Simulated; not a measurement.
# Eu2Ge4, PBE: a self-consistent calculation at fixed positions

Program: an electronic-structure code (development build), plane waves with its own PAW datasets. The cell is a known structure type with other elements put in, then strained and with its atoms displaced. It was generated, and needn't be a real material.

## Input

Lengths are in Å, energies in eV and positions fractional. Keys for the starting density, mixing and convergence are left out.

```yaml
crystal:
  lattice:
    - [0.015003, 4.074578, 0.015809]
    - [4.10469, 0.015003, -0.008318]
    - [2.074244, 2.017425, -7.035133]
  atoms:
    - { symbol: Eu, position: [0.99523, 0.992554, 0.998675] }
    - { symbol: Eu, position: [0.76136, 0.233618, 0.494591] }
    - { symbol: Ge, position: [0.404444, 0.398501, 0.179256] }
    - { symbol: Ge, position: [0.161965, 0.657722, 0.666157] }
    - { symbol: Ge, position: [0.346611, 0.848671, 0.297127] }
    - { symbol: Ge, position: [0.61404, 0.597497, 0.82977] }
kpoints:
  mp_grid: { grid: [5, 5, 3], shift: [0.5, 0.5, 0.0] }
magnetization:
  spin_polarized: false
scf:
  occupations: { method: fermi_dirac }
  lower_state_search: "off"
hamiltonian:
  pseudopotentials: { kind: paw }
  xc: pbe
basis:
  ecutwfc: 420
```

## Result

- Free energy: -34701.9318 eV per cell, -5783.6553 eV per atom (its zero depends on the PAW datasets)
- Energy extrapolated to zero smearing: -34701.1590 eV per cell
- Valence electrons: 90
- k-points at the start of the run: 38
- Spin: not polarised

Electrons near each atom are the smooth valence density's integral over a sphere (radii in Å: Eu 1.40, Ge 1.40). The spheres may overlap, only waves up to 11 Å⁻¹ are summed, and the values aren't ionic charges.

| Atom | Electrons |
|---|---|
| Eu 1 | 14.92 |
| Eu 2 | 14.87 |
| Ge 3 | 13.49 |
| Ge 4 | 13.27 |
| Ge 5 | 13.48 |
| Ge 6 | 13.33 |

Long-wave Fourier components of the smooth valence density, as its integral over the cell times exp(-iG·r), in electrons:

| h k l | d, Å | Re | Im |
|---|---|---|---|
| 0 0 1 | 7.039 | 1.51 | -1.91 |
| 0 1 1 | 3.945 | -7.68 | -5.96 |
| 0 1 0 | 3.936 | -4.47 | 6.79 |
| 1 0 0 | 3.922 | -5.26 | -5.31 |
| 1 0 1 | 3.906 | -10.2 | 8.81 |
| 0 0 2 | 3.519 | -4.44 | -1.67 |
| 0 1 2 | 3.096 | 12.1 | -11.9 |
| 1 0 -1 | 3.088 | 11.9 | -12.9 |
| 0 1 -1 | 3.083 | 12.6 | 14.0 |
| 1 0 2 | 3.065 | 8.43 | 13.5 |
| 1 1 1 | 2.902 | -0.35 | -2.51 |
| 1 -1 0 | 2.881 | 0.09 | 0.24 |
| 1 1 0 | 2.686 | 29.1 | 0.38 |
| 1 1 2 | 2.681 | 35.5 | 1.91 |

This state isn't known to be the ground state.
